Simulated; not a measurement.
# Al2LuGe2Si, a composed functional: a self-consistent calculation at fixed positions

Program: an electronic-structure code (development build), plane waves with its own PAW datasets. The cell is a crystal's, with a point defect. It was generated, and needn't be a real material.

## Input

Lengths are in Å, energies in eV and positions fractional. Keys for the starting density, mixing and convergence are left out.

```yaml
crystal:
  lattice:
    - [4.457773, -0.062222, -0.030063]
    - [-2.282772, 3.926535, 0.105153]
    - [-0.047805, 0.165474, 7.212497]
  atoms:
    - { symbol: Al, position: [0.385449, 0.688207, 0.619148] }
    - { symbol: Al, position: [0.702635, 0.290232, 0.345843] }
    - { symbol: Lu, position: [0.04522, 0.998058, 0.005363] }
    - { symbol: Ge, position: [0.335605, 0.665312, 0.251022] }
    - { symbol: Ge, position: [0.66183, 0.342464, 0.750926] }
    - { symbol: Si, position: [0.039939, 0.81225, 0.495132] }
kpoints:
  mp_grid: { grid: [5, 5, 3], shift: [0.0, 0.5, 0.5] }
magnetization:
  spin_polarized: false
scf:
  occupations: { method: fermi_dirac }
  lower_state_search: "off"
hamiltonian:
  pseudopotentials: { kind: paw }
  xc: { exchange: r2scan, correlation: pbesol }
basis:
  ecutwfc: 500
```

## Result

- Free energy: -25095.9220 eV per cell, -4182.6537 eV per atom (its zero depends on the PAW datasets)
- Energy extrapolated to zero smearing: -25095.8828 eV per cell
- Valence electrons: 63
- k-points at the start of the run: 38
- Spin: not polarised

Electrons near each atom are the smooth valence density's integral over a sphere (radii in Å: Al 1.40, Lu 1.40, Ge 1.40, Si 1.40). The spheres may overlap, only waves up to 11 Å⁻¹ are summed, and the values aren't ionic charges.

| Atom | Electrons |
|---|---|
| Al 1 | 2.34 |
| Al 2 | 2.14 |
| Lu 3 | 22.65 |
| Ge 4 | 13.15 |
| Ge 5 | 12.98 |
| Si 6 | 3.71 |

Long-wave Fourier components of the smooth valence density, as its integral over the cell times exp(-iG·r), in electrons:

| h k l | d, Å | Re | Im |
|---|---|---|---|
| 0 0 1 | 7.206 | 16.8 | -1.20 |
| 1 -1 0 | 3.913 | 7.49 | -7.53 |
| 0 1 0 | 3.891 | 7.72 | 2.34 |
| 1 0 0 | 3.822 | 7.83 | -5.72 |
| 0 0 2 | 3.603 | -1.14 | -0.98 |
| 0 1 1 | 3.491 | 35.0 | -2.60 |
| 1 -1 -1 | 3.489 | 0.39 | -4.65 |
| 1 0 1 | 3.393 | -0.41 | -5.65 |
| 1 -1 1 | 3.391 | 35.3 | -3.91 |
| 1 0 -1 | 3.360 | 33.4 | -3.64 |
| 0 1 -1 | 3.360 | 1.30 | -0.39 |
| 0 1 2 | 2.706 | 26.4 | -0.35 |
| 1 -1 -2 | 2.697 | 23.4 | -3.97 |
| 1 0 2 | 2.638 | 24.4 | -5.63 |

This state isn't known to be the ground state.
